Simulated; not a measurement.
# As3Si3, PBE: a self-consistent calculation at fixed positions

Program: an electronic-structure code (development build), plane waves with its own PAW datasets. The cell is a slab in vacuum. It was generated, and needn't be a real material.

## Input

Lengths are in Å, energies in eV and positions fractional. Keys for the starting density, mixing and convergence are left out.

```yaml
crystal:
  lattice:
    - [3.320952, 0.0, 0.0]
    - [-0.132449, -3.384897, 0.0]
    - [0.0, 0.0, 20.384211]
  atoms:
    - { symbol: As, position: [0.99873, 0.028031, 0.109027] }
    - { symbol: As, position: [0.83673, 0.083465, 0.271261] }
    - { symbol: As, position: [0.867482, 0.159734, 0.44632] }
    - { symbol: Si, position: [0.432691, 0.613004, 0.050383] }
    - { symbol: Si, position: [0.496781, 0.528775, 0.20696] }
    - { symbol: Si, position: [0.349757, 0.620056, 0.358092] }
kpoints:
  mp_grid: { grid: [5, 5, 1], shift: [0.0, 0.0, 0.0] }
magnetization:
  spin_polarized: false
scf:
  occupations: { method: fermi_dirac }
  lower_state_search: "off"
hamiltonian:
  pseudopotentials: { kind: paw }
  xc: pbe
basis:
  ecutwfc: 420
```

## Result

- Free energy: -16471.4378 eV per cell, -2745.2396 eV per atom (its zero depends on the PAW datasets)
- Energy extrapolated to zero smearing: -16471.3709 eV per cell
- Valence electrons: 57
- k-points at the start of the run: 13
- Spin: not polarised

Electrons near each atom are the smooth valence density's integral over a sphere (radii in Å: As 1.40, Si 1.40). The spheres may overlap, only waves up to 11 Å⁻¹ are summed, and the values aren't ionic charges.

| Atom | Electrons |
|---|---|
| As 1 | 14.04 |
| As 2 | 14.08 |
| As 3 | 13.60 |
| Si 4 | 3.05 |
| Si 5 | 3.16 |
| Si 6 | 2.83 |

Long-wave Fourier components of the smooth valence density, as its integral over the cell times exp(-iG·r), in electrons:

| h k l | d, Å | Re | Im |
|---|---|---|---|
| 0 0 1 | 20.384 | -2.20 | -36.9 |
| 0 0 2 | 10.192 | -0.71 | -1.78 |
| 0 0 3 | 6.795 | -5.97 | -12.8 |
| 0 0 4 | 5.096 | 1.68 | -0.26 |
| 0 0 5 | 4.077 | -14.9 | -18.2 |
| 0 0 6 | 3.397 | -18.0 | 22.5 |
| 0 1 0 | 3.385 | 22.3 | -14.3 |
| 0 1 1 | 3.339 | -7.43 | -7.37 |
| 0 1 -1 | 3.339 | 9.11 | 23.5 |
| 1 0 0 | 3.318 | 20.0 | 15.5 |
| 1 0 1 | 3.275 | 10.5 | -20.6 |
| 1 0 -1 | 3.275 | -10.8 | 3.97 |
| 0 1 2 | 3.212 | 3.03 | -5.81 |
| 0 1 -2 | 3.212 | -6.73 | 2.03 |

This state isn't known to be the ground state.
